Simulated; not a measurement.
# Li4Se2, PBE: a self-consistent calculation at fixed positions

Program: an electronic-structure code (development build), plane waves with its own PAW datasets. The cell is a crystal's, with a point defect. It was generated, and needn't be a real material.

## Input

Lengths are in Å, energies in eV and positions fractional. Keys for the starting density, mixing and convergence are left out.

```yaml
crystal:
  lattice:
    - [-2.85669, -0.05096, 3.053438]
    - [3.016326, 0.093654, 3.213074]
    - [0.144614, 5.946891, 0.042694]
  atoms:
    - { symbol: Li, position: [0.02369, 0.488099, 0.256285] }
    - { symbol: Li, position: [0.495025, 0.015329, 0.744175] }
    - { symbol: Se, position: [0.003689, 0.502484, 0.742281] }
    - { symbol: Li, position: [0.545164, 0.959354, 0.248092] }
    - { symbol: Li, position: [0.994435, 0.99902, 0.997513] }
    - { symbol: Se, position: [0.465473, 0.504544, 0.511308] }
kpoints:
  mp_grid: { grid: [4, 4, 3], shift: [0.0, 0.5, 0.5] }
magnetization:
  spin_polarized: false
scf:
  occupations: { method: fermi_dirac }
  lower_state_search: "off"
hamiltonian:
  pseudopotentials: { kind: paw }
  xc: pbe
basis:
  ecutwfc: 420
```

## Result

- Free energy: -11758.0505 eV per cell, -1959.6751 eV per atom (its zero depends on the PAW datasets)
- Energy extrapolated to zero smearing: -11758.0184 eV per cell
- Valence electrons: 44
- k-points at the start of the run: 24
- Spin: not polarised

Electrons near each atom are the smooth valence density's integral over a sphere (radii in Å: Li 1.40, Se 1.40). The spheres may overlap, only waves up to 11 Å⁻¹ are summed, and the values aren't ionic charges.

| Atom | Electrons |
|---|---|
| Li 1 | 2.75 |
| Li 2 | 2.66 |
| Se 3 | 15.05 |
| Li 4 | 2.68 |
| Li 5 | 2.75 |
| Se 6 | 15.18 |

Long-wave Fourier components of the smooth valence density, as its integral over the cell times exp(-iG·r), in electrons:

| h k l | d, Å | Re | Im |
|---|---|---|---|
| 0 0 1 | 5.941 | -12.6 | 12.8 |
| 0 1 0 | 4.394 | -21.9 | 0.79 |
| 1 0 0 | 4.171 | 0.34 | -2.78 |
| 0 1 1 | 3.611 | 15.1 | -11.2 |
| 0 1 -1 | 3.460 | 14.0 | 10.3 |
| 1 0 -1 | 3.457 | 12.1 | -6.34 |
| 1 0 1 | 3.372 | 13.5 | 11.5 |
| 1 1 0 | 3.130 | -3.85 | 2.98 |
| 0 0 2 | 2.971 | -3.59 | -2.50 |
| 1 -1 0 | 2.931 | -3.52 | 3.87 |
| 1 1 1 | 2.783 | -8.21 | -9.71 |
| 1 1 -1 | 2.755 | -7.27 | 5.92 |
| 1 -1 -1 | 2.680 | -8.66 | 5.49 |
| 1 -1 1 | 2.579 | -5.90 | -9.92 |

This state isn't known to be the ground state.
